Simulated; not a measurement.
# Pb2Pd2, a composed functional: a self-consistent calculation at fixed positions

Program: an electronic-structure code (development build), plane waves with its own PAW datasets. The cell is a known structure type with other elements put in, at an estimated volume. It was generated, and needn't be a real material.

## Input

Lengths are in Å, energies in eV and positions fractional. Keys for the starting density, mixing and convergence are left out.

```yaml
crystal:
  lattice:
    - [4.26658256, 0.0, 0.0]
    - [-2.13329128, 3.69497032, 0.0]
    - [0.0, 0.0, 5.4784516]
  atoms:
    - { symbol: Pb, position: [0.0, 0.0, 0.0] }
    - { symbol: Pb, position: [0.0, 0.0, 0.5] }
    - { symbol: Pd, position: [0.3333, 0.6667, 0.25] }
    - { symbol: Pd, position: [0.6666, 0.3333, 0.75] }
kpoints:
  mp_grid: { grid: [5, 5, 4], shift: [0.0, 0.0, 0.5] }
magnetization:
  spin_polarized: false
scf:
  occupations: { method: gaussian, width: 0.0313 }
  lower_state_search: "off"
hamiltonian:
  pseudopotentials: { kind: paw }
  xc: { exchange: pbe, correlation: pbe }
basis:
  ecutwfc: 420
```

## Result

- Free energy: -37757.3282 eV per cell, -9439.3320 eV per atom (its zero depends on the PAW datasets)
- Energy extrapolated to zero smearing: -37757.3265 eV per cell
- Valence electrons: 64
- k-points at the start of the run: 18
- Spin: not polarised

Electrons near each atom are the smooth valence density's integral over a sphere (radii in Å: Pb 1.40, Pd 1.40). The spheres may overlap, only waves up to 11 Å⁻¹ are summed, and the values aren't ionic charges.

| Atom | Electrons |
|---|---|
| Pb 1 | 12.27 |
| Pb 2 | 12.27 |
| Pd 3 | 17.29 |
| Pd 4 | 17.29 |

Long-wave Fourier components of the smooth valence density, as the integral over the cell of the density times exp(-iG·r), in electrons:

| h k l | d, Å | Re | Im |
|---|---|---|---|
| 0 1 0 | 3.695 | 4.59 | 0.00 |
| 1 0 0 | 3.695 | 4.58 | 0.00 |
| 1 -1 0 | 3.695 | 4.58 | 0.00 |
| 0 1 1 | 3.063 | 20.5 | 0.00 |
| 0 1 -1 | 3.063 | -20.5 | 0.00 |
| 1 0 1 | 3.063 | -20.5 | -0.01 |
| 1 0 -1 | 3.063 | 20.5 | 0.01 |
| 1 -1 1 | 3.063 | 20.5 | 0.01 |
| 1 -1 -1 | 3.063 | -20.5 | -0.01 |
| 0 0 2 | 2.739 | -8.16 | 0.00 |
| 0 1 2 | 2.200 | 18.4 | 0.00 |
| 0 1 -2 | 2.200 | 18.4 | 0.00 |
| 1 0 2 | 2.200 | 18.4 | 0.00 |
| 1 0 -2 | 2.200 | 18.4 | 0.00 |

This state isn't known to be the ground state.
